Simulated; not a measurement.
# YPd2Ge2, BLYP: a self-consistent calculation at fixed positions

Program: an electronic-structure code (development build), plane waves with its own PAW datasets. The cell is a known structure type with other elements put in, at an estimated volume. It was generated, and needn't be a real material.

## Input

Lengths are in Å, energies in eV and positions fractional. Keys for the starting density, mixing and convergence are left out.

```yaml
crystal:
  lattice:
    - [0.0, 4.19146899, 0.0]
    - [4.19146899, 0.0, 0.0]
    - [2.095735, 2.095735, -5.00029556]
  atoms:
    - { symbol: "Y", position: [0.0, 0.0, 0.0] }
    - { symbol: Pd, position: [0.75, 0.25, 0.5] }
    - { symbol: Pd, position: [0.25, 0.75, 0.5] }
    - { symbol: Ge, position: [0.375, 0.375, 0.25] }
    - { symbol: Ge, position: [0.625, 0.625, 0.75] }
kpoints:
  mp_grid: { grid: [5, 5, 4], shift: [0.5, 0.5, 0.0] }
magnetization:
  spin_polarized: false
scf:
  occupations: { method: fermi_dirac }
  lower_state_search: "off"
hamiltonian:
  pseudopotentials: { kind: paw }
  xc: blyp
basis:
  ecutwfc: 420
```

## Result

- Free energy: -26449.7807 eV per cell, -5289.9561 eV per atom (its zero depends on the PAW datasets)
- Energy extrapolated to zero smearing: -26449.7340 eV per cell
- Valence electrons: 75
- k-points at the start of the run: 33
- Spin: not polarised

Electrons near each atom are the smooth valence density's integral over a sphere (radii in Å: Y 1.40, Pd 1.40, Ge 1.40). The spheres may overlap, only waves up to 11 Å⁻¹ are summed, and the values aren't ionic charges.

| Atom | Electrons |
|---|---|
| Y 1 | 8.82 |
| Pd 2 | 17.70 |
| Pd 3 | 17.70 |
| Ge 4 | 13.43 |
| Ge 5 | 13.43 |

Long-wave Fourier components of the smooth valence density, as its integral over the cell times exp(-iG·r), in electrons:

| h k l | d, Å | Re | Im |
|---|---|---|---|
| 0 0 1 | 5.000 | -22.5 | 0.00 |
| 0 1 0 | 3.866 | -8.85 | 0.00 |
| 0 1 1 | 3.866 | -8.85 | 0.00 |
| 1 0 0 | 3.866 | -8.85 | 0.00 |
| 1 0 1 | 3.866 | -8.85 | 0.00 |
| 1 -1 0 | 2.964 | 1.22 | 0.00 |
| 1 1 1 | 2.964 | 1.22 | 0.00 |
| 0 1 2 | 2.609 | 17.0 | 0.00 |
| 0 1 -1 | 2.609 | 16.9 | 0.00 |
| 1 0 2 | 2.609 | 17.0 | 0.00 |
| 1 0 -1 | 2.609 | 16.9 | 0.00 |
| 1 1 2 | 2.550 | 24.4 | 0.00 |
| 1 -1 1 | 2.550 | 24.4 | 0.00 |
| 1 -1 -1 | 2.550 | 24.4 | 0.00 |

This state isn't known to be the ground state.
